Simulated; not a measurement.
# PtCoF6, PBEsol with spin-orbit coupling: a self-consistent calculation at fixed positions

Program: an electronic-structure code (development build), plane waves with its own PAW datasets. The cell is strained, with displaced atoms. It was generated, and needn't be a real material.

## Input

Lengths are in Å, energies in eV and positions fractional. Keys for the starting density, mixing and convergence are left out.

```yaml
crystal:
  lattice:
    - [4.949616, 0.01846, -0.053583]
    - [-2.458821, 4.389872, 0.038533]
    - [-0.05999, -2.920249, 4.685993]
  atoms:
    - { symbol: Pt, position: [0.00955, 0.001869, 0.012716] }
    - { symbol: Co, position: [0.51166, 0.98403, 0.502449], spin: 3, spin_axis: [0.99993, 0.00373, -0.01082] }
    - { symbol: F, position: [0.235758, 0.891164, 0.75172] }
    - { symbol: F, position: [0.867281, 0.080068, 0.734908] }
    - { symbol: F, position: [0.628451, 0.479979, 0.733474] }
    - { symbol: F, position: [0.739151, 0.100762, 0.231142] }
    - { symbol: F, position: [0.132711, 0.879554, 0.23985] }
    - { symbol: F, position: [0.375852, 0.52033, 0.255682] }
kpoints:
  mp_grid: { grid: [5, 5, 4], shift: [0.5, 0.0, 0.5] }
magnetization:
  noncollinear: true
  spin_orbit: true
scf:
  occupations: { method: fermi_dirac }
hamiltonian:
  pseudopotentials: { kind: paw_fr }
  xc: pbesol
basis:
  ecutwfc: 420
```

## Result

- Free energy: -22308.3742 eV per cell, -2788.5468 eV per atom (its zero depends on the PAW datasets)
- Energy extrapolated to zero smearing: -22308.3126 eV per cell
- Valence electrons: 77
- k-points at the start of the run: 100
- Spin: spinor wavefunctions
- Total spin moment of the cell: about (2.7, -1.1, -0.5) μB

Electrons near each atom are the smooth valence density's integral over a sphere (radii in Å: Pt 1.40, Co 1.39, F 0.96). The spheres may overlap, only waves up to 11 Å⁻¹ are summed, and the values aren't ionic charges. The spin moments are the program's own, under a smooth weight round each atom that overlaps its neighbours', so an atom can show some of a neighbour's spin and they needn't add up to the total.

| Atom | Electrons | Spin moment (x, y, z), μB |
|---|---|---|
| Pt 1 | 17.70 | 0.00, -0.04, 0.00 |
| Co 2 | 17.03 | 2.33, -0.92, -0.42 |
| F 3 | 6.75 | 0.11, -0.05, -0.02 |
| F 4 | 6.76 | 0.19, -0.08, -0.03 |
| F 5 | 6.67 | 0.13, -0.06, -0.03 |
| F 6 | 6.73 | 0.12, -0.05, -0.02 |
| F 7 | 6.79 | 0.11, -0.05, -0.02 |
| F 8 | 6.73 | 0.21, -0.09, -0.04 |

Long-wave Fourier components of the smooth valence density, as the integral over the cell of the density times exp(-iG·r), in electrons:

| h k l | d, Å | Re | Im |
|---|---|---|---|
| 0 0 1 | 4.693 | -0.78 | -0.86 |
| 0 1 -1 | 4.192 | -0.63 | -1.27 |
| 1 -1 0 | 4.137 | 0.74 | 1.11 |
| 1 0 0 | 4.118 | -1.02 | 0.38 |
| 0 1 0 | 3.740 | 33.0 | 2.68 |
| 1 0 -1 | 3.713 | 31.6 | -1.94 |
| 1 -1 1 | 3.635 | 31.2 | -2.35 |
| 1 -1 -1 | 2.752 | 14.2 | -3.24 |
| 0 1 -2 | 2.741 | 16.2 | 3.15 |
| 1 0 1 | 2.709 | 16.9 | -1.81 |
| 1 1 -1 | 2.531 | 8.26 | 0.60 |
| 1 -2 1 | 2.515 | 5.25 | -2.82 |
| 2 -1 0 | 2.474 | 6.83 | -3.93 |
| 1 0 -2 | 2.377 | -4.77 | 1.94 |

This state isn't known to be the ground state.
